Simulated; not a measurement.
# MnNbF6, r2SCAN +U: a self-consistent calculation at fixed positions

Program: an electronic-structure code (development build), plane waves with its own PAW datasets. The cell matches entry 1507759 of the Crystallography Open Database, at 1.027 times its volume per atom.

## Input

Lengths are in Å, energies in eV and positions fractional. Keys for the starting density, mixing and convergence are left out.

```yaml
crystal:
  lattice:
    - [2.71677896, 1.5685375, 4.84294984]
    - [-2.71677896, 1.5685375, 4.84294984]
    - [0.0, -3.13706491, 4.84294984]
  atoms:
    - { symbol: Mn, position: [0.5, 0.5, 0.5] }
    - { symbol: Nb, position: [0.0, 0.0, 0.0] }
    - { symbol: F, position: [0.3427, 0.1392, 0.7608] }
    - { symbol: F, position: [0.7608, 0.3427, 0.1392] }
    - { symbol: F, position: [0.1392, 0.7608, 0.3427] }
    - { symbol: F, position: [0.6573, 0.8608, 0.2392] }
    - { symbol: F, position: [0.2392, 0.6573, 0.8608] }
    - { symbol: F, position: [0.8608, 0.2392, 0.6573] }
kpoints:
  mp_grid: { grid: [4, 4, 4], shift: [0.5, 0.5, 0.5] }
magnetization:
  spin_polarized: true
scf:
  occupations: { method: cold, width: 0.1119 }
hamiltonian:
  pseudopotentials: { kind: paw }
  xc: r2scan
  hubbard:
    projectors: all-electron-ortho-atomic
    sites:
      - { species: Mn, l: d, u_eff: 2.51 }
      - { species: Nb, l: d, u_eff: 1.51 }
basis:
  ecutwfc: 500
```

## Result

- Free energy: -13332.2920 eV per cell, -1666.5365 eV per atom (its zero depends on the PAW datasets)
- Energy extrapolated to zero smearing: -13332.2920 eV per cell
- Valence electrons: 70
- k-points at the start of the run: 32 (the crystal's symmetry wasn't imposed)
- Spin: collinear
- Total spin moment of the cell: about 4.0 μB

Electrons near each atom are the smooth valence density's integral over a sphere (radii in Å: Mn 1.40, Nb 1.40, F 0.96). The spheres may overlap, only waves up to 11 Å⁻¹ are summed, and the values aren't ionic charges. The spin moments are the program's own, from other spheres that don't overlap.

| Atom | Electrons | Spin moment, μB |
|---|---|---|
| Mn 1 | 13.96 | 4.30 |
| Nb 2 | 11.66 | -0.49 |
| F 3 | 6.77 | 0.01 |
| F 4 | 6.78 | -0.01 |
| F 5 | 6.77 | 0.01 |
| F 6 | 6.77 | 0.01 |
| F 7 | 6.78 | -0.01 |
| F 8 | 6.77 | 0.01 |

Long-wave Fourier components of the smooth valence density, as the integral over the cell of the density times exp(-iG·r), in electrons:

| h k l | d, Å | Re | Im |
|---|---|---|---|
| 1 1 1 | 4.843 | -1.27 | 0.00 |
| 0 0 1 | 4.477 | -1.17 | 0.00 |
| 0 1 0 | 4.477 | -1.19 | 0.00 |
| 1 0 0 | 4.477 | -1.13 | 0.00 |
| 1 1 0 | 3.949 | 27.4 | 0.00 |
| 0 1 1 | 3.949 | 27.3 | 0.00 |
| 1 0 1 | 3.949 | 27.5 | 0.00 |
| 1 2 1 | 2.875 | 9.86 | 0.00 |
| 2 1 1 | 2.875 | 10.1 | 0.00 |
| 1 1 2 | 2.875 | 9.91 | 0.00 |
| 0 1 -1 | 2.717 | 2.01 | 0.00 |
| 1 0 -1 | 2.717 | 2.08 | 0.00 |
| 1 -1 0 | 2.717 | 2.09 | 0.00 |
| 2 2 1 | 2.472 | -4.82 | 0.00 |

This state isn't known to be the ground state.
